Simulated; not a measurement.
# Hg8S2Ag4, r2SCAN: a self-consistent calculation at fixed positions

Program: an electronic-structure code (development build), plane waves with its own PAW datasets. The cell is a known structure type with other elements put in, at an estimated volume. It was generated, and needn't be a real material.

## Input

Lengths are in Å, energies in eV and positions fractional. Keys for the starting density, mixing and convergence are left out.

```yaml
crystal:
  lattice:
    - [-3.582819, 6.149703, 0.0]
    - [3.582819, 0.0, 7.694735]
    - [3.582819, 6.149703, 0.0]
  atoms:
    - { symbol: Hg, position: [0.8047, 0.1066, 0.2561] }
    - { symbol: Hg, position: [0.3019, 0.1066, 0.1373] }
    - { symbol: Hg, position: [0.1373, 0.3934, 0.3019] }
    - { symbol: Hg, position: [0.2561, 0.3934, 0.8047] }
    - { symbol: Hg, position: [0.1953, 0.8934, 0.7439] }
    - { symbol: Hg, position: [0.6981, 0.8934, 0.8627] }
    - { symbol: Hg, position: [0.8627, 0.6066, 0.6981] }
    - { symbol: Hg, position: [0.7439, 0.6066, 0.1953] }
    - { symbol: S, position: [0.125, 0.25, 0.125] }
    - { symbol: S, position: [0.875, 0.75, 0.875] }
    - { symbol: Ag, position: [0.4475, 0.25, 0.4475] }
    - { symbol: Ag, position: [0.8025, 0.25, 0.8025] }
    - { symbol: Ag, position: [0.5525, 0.75, 0.5525] }
    - { symbol: Ag, position: [0.1975, 0.75, 0.1975] }
kpoints:
  mp_grid: { grid: [3, 3, 3], shift: [0.0, 0.0, 0.0] }
magnetization:
  spin_polarized: false
scf:
  occupations: { method: fermi_dirac, width: 0.0751 }
  lower_state_search: "off"
hamiltonian:
  pseudopotentials: { kind: paw }
  xc: r2scan
basis:
  ecutwfc: 500
```

## Result

- Free energy: -142823.6800 eV per cell, -10201.6914 eV per atom (its zero depends on the PAW datasets)
- Energy extrapolated to zero smearing: -142823.6271 eV per cell
- Valence electrons: 248
- k-points at the start of the run: 8
- Spin: not polarised

Electrons near each atom are the smooth valence density's integral over a sphere (radii in Å: Hg 1.40, S 1.32, Ag 1.40). The spheres may overlap, only waves up to 11 Å⁻¹ are summed, and the values aren't ionic charges.

| Atom | Electrons |
|---|---|
| Hg 1 | 19.08 |
| Hg 2 | 19.08 |
| Hg 3 | 19.08 |
| Hg 4 | 19.08 |
| Hg 5 | 19.08 |
| Hg 6 | 19.08 |
| Hg 7 | 19.08 |
| Hg 8 | 19.08 |
| S 9 | 8.41 |
| S 10 | 8.41 |
| Ag 11 | 17.99 |
| Ag 12 | 17.99 |
| Ag 13 | 17.99 |
| Ag 14 | 17.99 |

Long-wave Fourier components of the smooth valence density, as its integral over the cell times exp(-iG·r), in electrons:

| h k l | d, Å | Re | Im |
|---|---|---|---|
| 0 0 1 | 5.744 | 7.36 | 0.00 |
| 0 1 1 | 5.744 | -7.36 | 0.00 |
| 1 0 0 | 5.744 | 7.36 | 0.00 |
| 1 -1 0 | 5.744 | 7.36 | 0.00 |
| 1 1 1 | 4.804 | 0.53 | 0.00 |
| 1 -1 1 | 4.804 | -0.53 | 0.00 |
| 0 1 -1 | 3.950 | 33.6 | 0.00 |
| 0 2 1 | 3.950 | -33.6 | 0.00 |
| 1 1 0 | 3.950 | -33.6 | 0.00 |
| 1 -2 0 | 3.950 | -33.6 | 0.00 |
| 0 2 0 | 3.847 | -38.4 | 0.00 |
| 1 0 2 | 3.467 | -62.1 | 0.00 |
| 1 1 2 | 3.467 | -62.1 | 0.00 |
| 2 0 1 | 3.467 | -62.1 | 0.00 |

This state isn't known to be the ground state.
